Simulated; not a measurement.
# I2ORb4, PBE: a self-consistent calculation at fixed positions

Program: an electronic-structure code (development build), plane waves with its own PAW datasets. The cell is a known structure type with other elements put in, at an estimated volume. It was generated, and needn't be a real material.

## Input

Lengths are in Å, energies in eV and positions fractional. Keys for the starting density, mixing and convergence are left out.

```yaml
crystal:
  lattice:
    - [0.0, 5.596959, 0.0]
    - [5.596959, 0.0, 0.0]
    - [2.79848, 2.79848, -8.867335]
  atoms:
    - { symbol: I, position: [0.35614, 0.35614, 0.28772] }
    - { symbol: I, position: [0.64386, 0.64386, 0.71228] }
    - { symbol: O, position: [0.0, 0.0, 0.0] }
    - { symbol: Rb, position: [0.15489, 0.15489, 0.69022] }
    - { symbol: Rb, position: [0.84511, 0.84511, 0.30978] }
    - { symbol: Rb, position: [0.5, 0.0, 0.0] }
    - { symbol: Rb, position: [0.0, 0.5, 0.0] }
kpoints:
  mp_grid: { grid: [4, 4, 2], shift: [0.0, 0.0, 0.0] }
magnetization:
  spin_polarized: false
scf:
  occupations: { method: fermi_dirac }
  lower_state_search: "off"
hamiltonian:
  pseudopotentials: { kind: paw }
  xc: pbe
basis:
  ecutwfc: 420
```

## Result

- Free energy: -28669.1845 eV per cell, -4095.5978 eV per atom (its zero depends on the PAW datasets)
- Energy extrapolated to zero smearing: -28669.1821 eV per cell
- Valence electrons: 76
- k-points at the start of the run: 14
- Spin: not polarised

Electrons near each atom are the smooth valence density's integral over a sphere (radii in Å: I 1.40, O 0.95, Rb 1.40). The spheres may overlap, only waves up to 11 Å⁻¹ are summed, and the values aren't ionic charges.

| Atom | Electrons |
|---|---|
| I 1 | 15.14 |
| I 2 | 15.14 |
| O 3 | 5.52 |
| Rb 4 | 7.47 |
| Rb 5 | 7.47 |
| Rb 6 | 7.49 |
| Rb 7 | 7.49 |

Long-wave Fourier components of the smooth valence density, as its integral over the cell times exp(-iG·r), in electrons:

| h k l | d, Å | Re | Im |
|---|---|---|---|
| 0 0 1 | 8.867 | 8.85 | 0.00 |
| 0 1 0 | 5.338 | -4.14 | 0.00 |
| 0 1 1 | 5.338 | -4.14 | 0.00 |
| 1 0 0 | 5.338 | -4.14 | 0.00 |
| 1 0 1 | 5.338 | -4.14 | 0.00 |
| 0 0 2 | 4.434 | -14.4 | 0.00 |
| 0 1 2 | 4.064 | 17.5 | 0.00 |
| 0 1 -1 | 4.064 | 17.5 | 0.00 |
| 1 0 2 | 4.064 | 17.5 | 0.00 |
| 1 0 -1 | 4.064 | 17.5 | 0.00 |
| 1 1 1 | 3.958 | 30.4 | 0.00 |
| 1 -1 0 | 3.958 | 30.4 | 0.00 |
| 1 1 0 | 3.614 | -14.4 | 0.00 |
| 1 1 2 | 3.614 | -14.4 | 0.00 |

This state isn't known to be the ground state.
